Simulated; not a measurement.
# TaS2, PBEsol: a self-consistent calculation at fixed positions

Program: an electronic-structure code (development build), plane waves with its own PAW datasets. The cell matches entry 9009134 of the Crystallography Open Database, at 0.990 times its volume per atom.

## Input

Lengths are in Å, energies in eV and positions fractional. Keys for the starting density, mixing and convergence are left out.

```yaml
crystal:
  lattice:
    - [1.65424647, 0.9550782, 6.07553906]
    - [-1.65424647, 0.9550782, 6.07553906]
    - [0.0, -1.91015641, 6.07553906]
  atoms:
    - { symbol: Ta, position: [0.0, 0.0, 0.0] }
    - { symbol: S, position: [0.25, 0.25, 0.25] }
    - { symbol: S, position: [0.75, 0.75, 0.75] }
kpoints:
  mp_grid: { grid: [6, 6, 6], shift: [0.5, 0.5, 0.5] }
magnetization:
  spin_polarized: false
scf:
  occupations: { method: cold, width: 0.011 }
  lower_state_search: "off"
hamiltonian:
  pseudopotentials: { kind: paw }
  xc: pbesol
basis:
  ecutwfc: 420
```

## Result

- Free energy: -11579.5020 eV per cell, -3859.8340 eV per atom (its zero depends on the PAW datasets)
- Energy extrapolated to zero smearing: -11579.5021 eV per cell
- Valence electrons: 25
- k-points at the start of the run: 28
- Spin: not polarised

Electrons near each atom are the smooth valence density's integral over a sphere (radii in Å: Ta 1.40, S 1.32). The spheres may overlap, only waves up to 11 Å⁻¹ are summed, and the values aren't ionic charges.

| Atom | Electrons |
|---|---|
| Ta 1 | 11.44 |
| S 2 | 5.50 |
| S 3 | 5.50 |

Long-wave Fourier components of the smooth valence density, as its integral over the cell times exp(-iG·r), in electrons:

| h k l | d, Å | Re | Im |
|---|---|---|---|
| 1 1 1 | 6.075 | 10.7 | 0.00 |
| 2 2 2 | 3.038 | 1.26 | 0.00 |
| 0 0 1 | 2.830 | 6.08 | 0.00 |
| 0 1 0 | 2.830 | 6.08 | 0.00 |
| 1 0 0 | 2.830 | 6.08 | 0.00 |
| 0 1 1 | 2.733 | 1.43 | 0.00 |
| 1 0 1 | 2.733 | 1.43 | 0.00 |
| 1 1 0 | 2.733 | 1.43 | 0.00 |
| 1 1 2 | 2.426 | 8.14 | 0.00 |
| 2 1 1 | 2.426 | 8.14 | 0.00 |
| 1 2 1 | 2.426 | 8.14 | 0.00 |
| 1 2 2 | 2.253 | 4.20 | 0.00 |
| 2 1 2 | 2.253 | 4.20 | 0.00 |
| 2 2 1 | 2.253 | 4.20 | 0.00 |

This state isn't known to be the ground state.
